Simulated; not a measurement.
# Cr2K, HSE06: a self-consistent calculation at fixed positions

Program: an electronic-structure code (development build), plane waves with its own PAW datasets. The cell is a crystal's, with a point defect. It was generated, and needn't be a real material.

## Input

Lengths are in Å, energies in eV and positions fractional. Keys for the starting density, mixing and convergence are left out.

```yaml
crystal:
  lattice:
    - [4.146867, -0.032754, 0.008435]
    - [-0.032754, 4.131049, -0.004292]
    - [0.008435, -0.004292, 4.13121]
  atoms:
    - { symbol: Cr, position: [0.483722, 0.007345, 0.501741], spin: 3.0 }
    - { symbol: Cr, position: [0.476284, 0.511318, 0.004442], spin: -3.0 }
    - { symbol: K, position: [0.014935, 0.994869, 0.01531], spin: 0.0 }
kpoints:
  mp_grid: { grid: [3, 3, 3], shift: [0, 0, 0] }
magnetization:
  spin_polarized: true
scf:
  occupations: { method: fermi_dirac }
hamiltonian:
  pseudopotentials: { kind: paw }
  xc: hse06
basis:
  ecutwfc: 420
```

## Result

The hybrid ran on the mesh above. Its free energy and density were then corrected to a 4×4×4 mesh, by adding the change that a PBE run showed between the two meshes.

- Free energy: -8288.0865 eV per cell, -2762.6955 eV per atom (its zero depends on the PAW datasets)
- Valence electrons: 37
- k-points at the start of the run: 14
- Spin: collinear
- Total spin moment of the cell: about 0.0 μB

Electrons near each atom are the smooth valence density's integral over a sphere (radii in Å: Cr 1.40, K 1.40). The spheres may overlap, only waves up to 11 Å⁻¹ are summed, and the values aren't ionic charges. The spin moments are the program's own, from other spheres that don't overlap.

| Atom | Electrons | Spin moment, μB |
|---|---|---|
| Cr 1 | 13.02 | 4.17 |
| Cr 2 | 13.02 | -4.16 |
| K 3 | 8.08 | 0.00 |

Long-wave Fourier components of the smooth valence density, as its integral over the cell times exp(-iG·r), in electrons:

| h k l | d, Å | Re | Im |
|---|---|---|---|
| 1 0 0 | 4.146 | -16.0 | -3.39 |
| 0 0 1 | 4.131 | 6.21 | -0.80 |
| 0 1 0 | 4.131 | 6.25 | 0.49 |
| 1 -1 0 | 2.950 | 4.73 | 0.05 |
| 1 0 1 | 2.933 | 4.81 | -1.18 |
| 0 1 -1 | 2.924 | -13.5 | 1.35 |
| 1 0 -1 | 2.921 | 4.93 | -0.57 |
| 0 1 1 | 2.918 | -13.4 | 1.12 |
| 1 1 0 | 2.904 | 4.79 | -0.10 |
| 1 -1 1 | 2.406 | 19.7 | 1.78 |
| 1 -1 -1 | 2.396 | 19.6 | 3.14 |
| 1 1 1 | 2.377 | 19.8 | 0.16 |
| 1 1 -1 | 2.374 | 19.7 | 1.53 |
| 2 0 0 | 2.073 | 16.8 | 2.94 |

This state isn't known to be the ground state.
